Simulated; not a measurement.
# Li2As2Se4Hg4Be2, r2SCAN: a self-consistent calculation at fixed positions

Program: an electronic-structure code (development build), plane waves with its own PAW datasets. The cell is a stack of two films. It was generated, and needn't be a real material.

## Input

Lengths are in Å, energies in eV and positions fractional. Keys for the starting density, mixing and convergence are left out.

```yaml
crystal:
  lattice:
    - [5.543801, 0.009944, 0.019531]
    - [0.065717, -5.45934, -0.012836]
    - [0.04005, 0.026944, 11.330968]
  atoms:
    - { symbol: Li, position: [0.959884, 0.632861, 0.168802] }
    - { symbol: Li, position: [0.517818, 0.196423, 0.112171] }
    - { symbol: As, position: [0.033309, 0.166049, 0.388547] }
    - { symbol: As, position: [0.440441, 0.671887, 0.428055] }
    - { symbol: Se, position: [0.003934, 0.628445, 0.407319] }
    - { symbol: Se, position: [0.452288, 0.188452, 0.39641] }
    - { symbol: Se, position: [0.981693, 0.206675, 0.155642] }
    - { symbol: Se, position: [0.495882, 0.672134, 0.122415] }
    - { symbol: Hg, position: [0.426145, 0.000451, 0.866508] }
    - { symbol: Hg, position: [0.989056, 0.985651, 0.685952] }
    - { symbol: Hg, position: [0.399177, 0.484336, 0.687004] }
    - { symbol: Hg, position: [0.983464, 0.501757, 0.860514] }
    - { symbol: Be, position: [0.189488, 0.236746, 0.776386] }
    - { symbol: Be, position: [0.208641, 0.730049, 0.782063] }
kpoints:
  mp_grid: { grid: [3, 4, 2], shift: [0.5, 0.0, 0.5] }
magnetization:
  spin_polarized: false
scf:
  occupations: { method: methfessel_paxton, width: 0.2209 }
  lower_state_search: "off"
hamiltonian:
  pseudopotentials: { kind: paw }
  xc: r2scan
basis:
  ecutwfc: 500
```

## Result

- Free energy: -87545.3755 eV per cell, -6253.2411 eV per atom (its zero depends on the PAW datasets)
- Energy extrapolated to zero smearing: -87545.3733 eV per cell
- Valence electrons: 184
- k-points at the start of the run: 12
- Spin: not polarised

Electrons near each atom are the smooth valence density's integral over a sphere (radii in Å: Li 1.40, As 1.40, Se 1.40, Hg 1.40, Be 1.31). The spheres may overlap, only waves up to 11 Å⁻¹ are summed, and the values aren't ionic charges.

| Atom | Electrons |
|---|---|
| Li 1 | 2.71 |
| Li 2 | 2.53 |
| As 3 | 13.91 |
| As 4 | 13.76 |
| Se 5 | 15.02 |
| Se 6 | 15.01 |
| Se 7 | 14.95 |
| Se 8 | 14.84 |
| Hg 9 | 18.70 |
| Hg 10 | 18.74 |
| Hg 11 | 18.81 |
| Hg 12 | 18.79 |
| Be 13 | 3.42 |
| Be 14 | 3.49 |

Long-wave Fourier components of the smooth valence density, as its integral over the cell times exp(-iG·r), in electrons:

| h k l | d, Å | Re | Im |
|---|---|---|---|
| 0 0 1 | 11.331 | -15.0 | 6.50 |
| 0 0 2 | 5.665 | -17.8 | 28.1 |
| 1 0 0 | 5.543 | 6.92 | -27.5 |
| 0 1 0 | 5.459 | -7.72 | -4.14 |
| 1 0 1 | 4.994 | 6.80 | 10.5 |
| 1 0 -1 | 4.965 | -13.4 | 9.05 |
| 0 1 -1 | 4.927 | 8.64 | -1.58 |
| 0 1 1 | 4.909 | -4.88 | 3.23 |
| 1 0 2 | 3.976 | -1.77 | 6.18 |
| 1 0 -2 | 3.948 | -24.8 | -0.54 |
| 0 1 -2 | 3.941 | -7.59 | 7.73 |
| 0 1 2 | 3.922 | -0.19 | 10.4 |
| 1 1 0 | 3.910 | 2.38 | -14.7 |
| 1 -1 0 | 3.870 | 4.42 | 17.7 |

This state isn't known to be the ground state.
